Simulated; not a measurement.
# Hf10Sn6, r2SCAN: a self-consistent calculation at fixed positions

Program: an electronic-structure code (development build), plane waves with its own PAW datasets. The cell is strained, with displaced atoms. It was generated, and needn't be a real material.

## Input

Lengths are in Å, energies in eV and positions fractional. Keys for the starting density, mixing and convergence are left out.

```yaml
crystal:
  lattice:
    - [8.161296, -0.017281, -0.067606]
    - [-4.095614, 7.453584, -0.179385]
    - [-0.046916, -0.170831, 5.851193]
  atoms:
    - { symbol: Hf, position: [0.328031, 0.662243, 0.984087] }
    - { symbol: Hf, position: [0.677783, 0.345115, 0.534586] }
    - { symbol: Hf, position: [0.666034, 0.327872, 0.991161] }
    - { symbol: Hf, position: [0.334613, 0.67451, 0.478938] }
    - { symbol: Sn, position: [0.589023, 0.993334, 0.25048] }
    - { symbol: Sn, position: [0.586937, 0.595636, 0.753976] }
    - { symbol: Sn, position: [0.005434, 0.587987, 0.246806] }
    - { symbol: Sn, position: [0.401242, 0.000982, 0.763002] }
    - { symbol: Sn, position: [0.390801, 0.427562, 0.259174] }
    - { symbol: Sn, position: [0.004857, 0.413426, 0.740014] }
    - { symbol: Hf, position: [0.212095, 0.985231, 0.220373] }
    - { symbol: Hf, position: [0.238572, 0.237315, 0.769156] }
    - { symbol: Hf, position: [0.999299, 0.232293, 0.239133] }
    - { symbol: Hf, position: [0.767709, 0.010657, 0.713972] }
    - { symbol: Hf, position: [0.758997, 0.751773, 0.244646] }
    - { symbol: Hf, position: [0.999673, 0.782741, 0.747019] }
kpoints:
  mp_grid: { grid: [3, 3, 3], shift: [0.5, 0.5, 0.5] }
magnetization:
  spin_polarized: false
scf:
  occupations: { method: gaussian, width: 0.0121 }
  lower_state_search: "off"
hamiltonian:
  pseudopotentials: { kind: paw }
  xc: r2scan
basis:
  ecutwfc: 500
```

## Result

- Free energy: -193566.7397 eV per cell, -12097.9212 eV per atom (its zero depends on the PAW datasets)
- Energy extrapolated to zero smearing: -193566.7387 eV per cell
- Valence electrons: 344
- k-points at the start of the run: 14
- Spin: not polarised

Electrons near each atom are the smooth valence density's integral over a sphere (radii in Å: Hf 1.40, Sn 1.40). The spheres may overlap, only waves up to 11 Å⁻¹ are summed, and the values aren't ionic charges.

| Atom | Electrons |
|---|---|
| Hf 1 | 24.18 |
| Hf 2 | 24.11 |
| Hf 3 | 24.09 |
| Hf 4 | 24.21 |
| Sn 5 | 12.53 |
| Sn 6 | 12.59 |
| Sn 7 | 12.60 |
| Sn 8 | 12.58 |
| Sn 9 | 12.60 |
| Sn 10 | 12.63 |
| Hf 11 | 23.77 |
| Hf 12 | 23.80 |
| Hf 13 | 23.81 |
| Hf 14 | 23.78 |
| Hf 15 | 23.80 |
| Hf 16 | 23.80 |

Long-wave Fourier components of the smooth valence density, as its integral over the cell times exp(-iG·r), in electrons:

| h k l | d, Å | Re | Im |
|---|---|---|---|
| 0 1 0 | 7.436 | -8.85 | 3.27 |
| 1 -1 0 | 7.169 | -6.76 | 2.98 |
| 1 0 0 | 7.139 | -2.95 | -1.73 |
| 0 0 1 | 5.843 | 4.42 | 5.18 |
| 0 1 -1 | 4.729 | -9.12 | -5.58 |
| 1 0 -1 | 4.618 | 4.74 | -6.32 |
| 1 -1 1 | 4.559 | 11.3 | -9.48 |
| 1 -1 -1 | 4.500 | -5.55 | -5.82 |
| 0 1 1 | 4.471 | 11.5 | -3.37 |
| 1 0 1 | 4.431 | -4.81 | -16.1 |
| 1 -2 0 | 4.246 | 20.2 | -6.42 |
| 1 1 0 | 4.228 | 32.4 | -3.57 |
| 2 -1 0 | 4.080 | 27.5 | -6.59 |
| 0 2 0 | 3.718 | -38.7 | 2.11 |

This state isn't known to be the ground state.
